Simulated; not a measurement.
# In2O6B2, PBEsol: a self-consistent calculation at fixed positions

Program: an electronic-structure code (development build), plane waves with its own PAW datasets. The cell is strained, with displaced atoms. It was generated, and needn't be a real material.

## Input

Lengths are in Å, energies in eV and positions fractional. Keys for the starting density, mixing and convergence are left out.

```yaml
crystal:
  lattice:
    - [2.438206, 4.20076, 0.043477]
    - [-2.405449, 4.181847, 0.041372]
    - [-2.414121, 1.439924, 5.235941]
  atoms:
    - { symbol: In, position: [0.96957, 0.02354, 0.006278] }
    - { symbol: In, position: [0.517107, 0.99327, 0.516365] }
    - { symbol: O, position: [0.975993, 0.757937, 0.798434] }
    - { symbol: O, position: [0.23187, 0.220085, 0.77715] }
    - { symbol: O, position: [0.552721, 0.508461, 0.760115] }
    - { symbol: O, position: [0.074752, 0.16989, 0.273664] }
    - { symbol: O, position: [0.734645, 0.819761, 0.236668] }
    - { symbol: O, position: [0.468267, 0.514537, 0.253266] }
    - { symbol: B, position: [0.234094, 0.502575, 0.741592] }
    - { symbol: B, position: [0.75377, 0.475736, 0.252894] }
kpoints:
  mp_grid: { grid: [5, 5, 4], shift: [0.5, 0.0, 0.5] }
magnetization:
  spin_polarized: false
scf:
  occupations: { method: fermi_dirac, width: 0.0181 }
  lower_state_search: "off"
hamiltonian:
  pseudopotentials: { kind: paw }
  xc: pbesol
basis:
  ecutwfc: 420
```

## Result

- Free energy: -14724.9586 eV per cell, -1472.4959 eV per atom (its zero depends on the PAW datasets)
- Energy extrapolated to zero smearing: -14724.9586 eV per cell
- Valence electrons: 68
- k-points at the start of the run: 50
- Spin: not polarised

Electrons near each atom are the smooth valence density's integral over a sphere (radii in Å: In 1.40, O 0.95, B 1.15). The spheres may overlap, only waves up to 11 Å⁻¹ are summed, and the values aren't ionic charges.

| Atom | Electrons |
|---|---|
| In 1 | 11.84 |
| In 2 | 11.54 |
| O 3 | 5.83 |
| O 4 | 5.93 |
| O 5 | 5.78 |
| O 6 | 5.78 |
| O 7 | 5.76 |
| O 8 | 5.90 |
| B 9 | 4.93 |
| B 10 | 4.65 |

Long-wave Fourier components of the smooth valence density, as the integral over the cell of the density times exp(-iG·r), in electrons:

| h k l | d, Å | Re | Im |
|---|---|---|---|
| 0 0 1 | 5.222 | 2.41 | 0.37 |
| 1 0 0 | 4.075 | -0.05 | 1.88 |
| 0 1 1 | 4.048 | -0.01 | -2.92 |
| 1 1 0 | 4.028 | -0.15 | -0.20 |
| 1 1 1 | 3.726 | 8.99 | -0.77 |
| 1 0 -1 | 3.690 | 10.5 | 0.57 |
| 0 1 0 | 3.673 | 10.0 | -0.17 |
| 1 0 1 | 2.882 | 20.7 | 1.24 |
| 0 1 2 | 2.871 | 20.8 | -3.06 |
| 1 1 -1 | 2.833 | 18.8 | 3.70 |
| 0 0 2 | 2.611 | -12.0 | 2.97 |
| 1 1 2 | 2.534 | -0.14 | 2.69 |
| 1 0 -2 | 2.500 | -1.26 | -1.18 |
| 0 1 -1 | 2.496 | -0.27 | 2.32 |

This state isn't known to be the ground state.
